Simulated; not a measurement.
# Y4Bi4Zn2, PBE: a self-consistent calculation at fixed positions

Program: an electronic-structure code (development build), plane waves with its own PAW datasets. The cell is a known structure type with other elements put in, then strained and with its atoms displaced. It was generated, and needn't be a real material.

## Input

Lengths are in Å, energies in eV and positions fractional. Keys for the starting density, mixing and convergence are left out.

```yaml
crystal:
  lattice:
    - [-0.011346, 0.022176, 6.807457]
    - [6.870268, -3.514762, 3.380878]
    - [6.863654, 3.479421, -3.403806]
  atoms:
    - { symbol: "Y", position: [0.306704, 0.064636, 0.663377] }
    - { symbol: "Y", position: [0.721636, 0.920144, 0.351352] }
    - { symbol: "Y", position: [0.216078, 0.654468, 0.073003] }
    - { symbol: "Y", position: [0.783658, 0.345273, 0.923984] }
    - { symbol: Bi, position: [0.308854, 0.806202, 0.414041] }
    - { symbol: Bi, position: [0.709456, 0.187935, 0.589309] }
    - { symbol: Bi, position: [0.208138, 0.398458, 0.825908] }
    - { symbol: Bi, position: [0.784498, 0.589521, 0.18287] }
    - { symbol: Zn, position: [0.253276, 0.4924, 0.504279] }
    - { symbol: Zn, position: [0.753073, 0.502297, 0.499734] }
kpoints:
  mp_grid: { grid: [4, 3, 3], shift: [0.5, 0.5, 0.0] }
magnetization:
  spin_polarized: false
scf:
  occupations: { method: methfessel_paxton, width: 0.1191 }
  lower_state_search: "off"
hamiltonian:
  pseudopotentials: { kind: paw }
  xc: pbe
basis:
  ecutwfc: 420
```

## Result

- Free energy: -71621.7011 eV per cell, -7162.1701 eV per atom (its zero depends on the PAW datasets)
- Energy extrapolated to zero smearing: -71621.7030 eV per cell
- Valence electrons: 128
- k-points at the start of the run: 18
- Spin: not polarised

Electrons near each atom are the smooth valence density's integral over a sphere (radii in Å: Y 1.40, Bi 1.40, Zn 1.40). The spheres may overlap, only waves up to 11 Å⁻¹ are summed, and the values aren't ionic charges.

| Atom | Electrons |
|---|---|
| Y 1 | 8.69 |
| Y 2 | 8.70 |
| Y 3 | 8.70 |
| Y 4 | 8.70 |
| Bi 5 | 12.97 |
| Bi 6 | 12.96 |
| Bi 7 | 12.96 |
| Bi 8 | 12.96 |
| Zn 9 | 11.38 |
| Zn 10 | 11.46 |

Long-wave Fourier components of the smooth valence density, as its integral over the cell times exp(-iG·r), in electrons:

| h k l | d, Å | Re | Im |
|---|---|---|---|
| 0 1 1 | 6.867 | 25.8 | 0.14 |
| 0 1 0 | 6.261 | -27.6 | -0.23 |
| 0 0 1 | 6.235 | -26.4 | 0.81 |
| 1 0 -1 | 6.107 | -1.03 | -1.49 |
| 1 1 0 | 6.091 | 0.64 | -1.41 |
| 1 0 0 | 4.902 | -2.46 | 0.91 |
| 1 1 -1 | 4.870 | 0.17 | 0.73 |
| 1 -1 -1 | 4.001 | 12.1 | 0.36 |
| 1 1 1 | 3.978 | -12.6 | -0.67 |
| 1 2 0 | 3.975 | 13.2 | 1.53 |
| 1 0 -2 | 3.970 | -12.3 | -0.90 |
| 0 2 1 | 3.843 | -18.6 | -0.43 |
| 0 1 2 | 3.825 | -18.6 | 0.40 |
| 1 -1 -2 | 3.805 | 0.02 | 0.69 |

This state isn't known to be the ground state.
